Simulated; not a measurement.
# NaGdS2, a composed functional +U: a self-consistent calculation at fixed positions

Program: an electronic-structure code (development build), plane waves with its own PAW datasets. The cell matches entry 2019540 of the Crystallography Open Database, at 0.979 times its volume per atom.

## Input

Lengths are in Å, energies in eV and positions fractional. Keys for the starting density, mixing and convergence are left out.

```yaml
crystal:
  lattice:
    - [1.992737, 3.451519, 0.0]
    - [-1.992737, 3.451519, 0.0]
    - [-1.992737, 1.150503, 6.579239]
  atoms:
    - { symbol: Na, position: [0.0, 0.0, 0.0] }
    - { symbol: Gd, position: [0.5, 0.0, 0.5] }
    - { symbol: S, position: [0.24332, 0.51336, 0.72996] }
    - { symbol: S, position: [0.75668, 0.48664, 0.27004] }
kpoints:
  mp_grid: { grid: [5, 6, 3], shift: [0.5, 0.5, 0.5] }
magnetization:
  spin_polarized: false
scf:
  occupations: { method: fermi_dirac }
hamiltonian:
  pseudopotentials: { kind: paw }
  xc: { exchange: slater, correlation: lyp }
  hubbard:
    projectors: all-electron-ortho-atomic
    sites: [{ species: Gd, l: f, u_eff: 3.66 }]
basis:
  ecutwfc: 420
```

## Result

- Free energy: -12206.7522 eV per cell, -3051.6881 eV per atom (its zero depends on the PAW datasets)
- Energy extrapolated to zero smearing: -12206.7020 eV per cell
- Valence electrons: 39
- k-points at the start of the run: 45
- Spin: not polarised

Electrons near each atom are the smooth valence density's integral over a sphere (radii in Å: Na 1.40, Gd 1.40, S 1.32). The spheres may overlap, only waves up to 11 Å⁻¹ are summed, and the values aren't ionic charges.

| Atom | Electrons |
|---|---|
| Na 1 | 8.30 |
| Gd 2 | 15.85 |
| S 3 | 5.31 |
| S 4 | 5.31 |

Eigenvalues of the Hubbard occupation matrices (for one spin):

- Gd 2 4f: 0.01 0.02 0.02 0.66 0.99 0.99 1.00

Long-wave Fourier components of the smooth valence density, as its integral over the cell times exp(-iG·r), in electrons:

| h k l | d, Å | Re | Im |
|---|---|---|---|
| 0 0 1 | 6.579 | -8.70 | 0.00 |
| 0 1 1 | 3.400 | -4.27 | 0.00 |
| 1 0 0 | 3.400 | -4.27 | 0.00 |
| 1 1 0 | 3.400 | -4.27 | 0.00 |
| 0 0 2 | 3.290 | 12.2 | 0.00 |
| 1 1 1 | 3.258 | 12.0 | 0.00 |
| 0 1 0 | 3.258 | 12.0 | 0.00 |
| 1 0 -1 | 3.258 | 12.0 | 0.00 |
| 0 1 2 | 2.828 | 21.1 | 0.00 |
| 1 0 1 | 2.828 | 21.1 | 0.00 |
| 1 1 -1 | 2.828 | 21.1 | 0.00 |
| 0 1 -1 | 2.598 | -2.06 | 0.00 |
| 1 0 -2 | 2.598 | -2.06 | 0.00 |
| 1 1 2 | 2.598 | -2.06 | 0.00 |

This state isn't known to be the ground state.
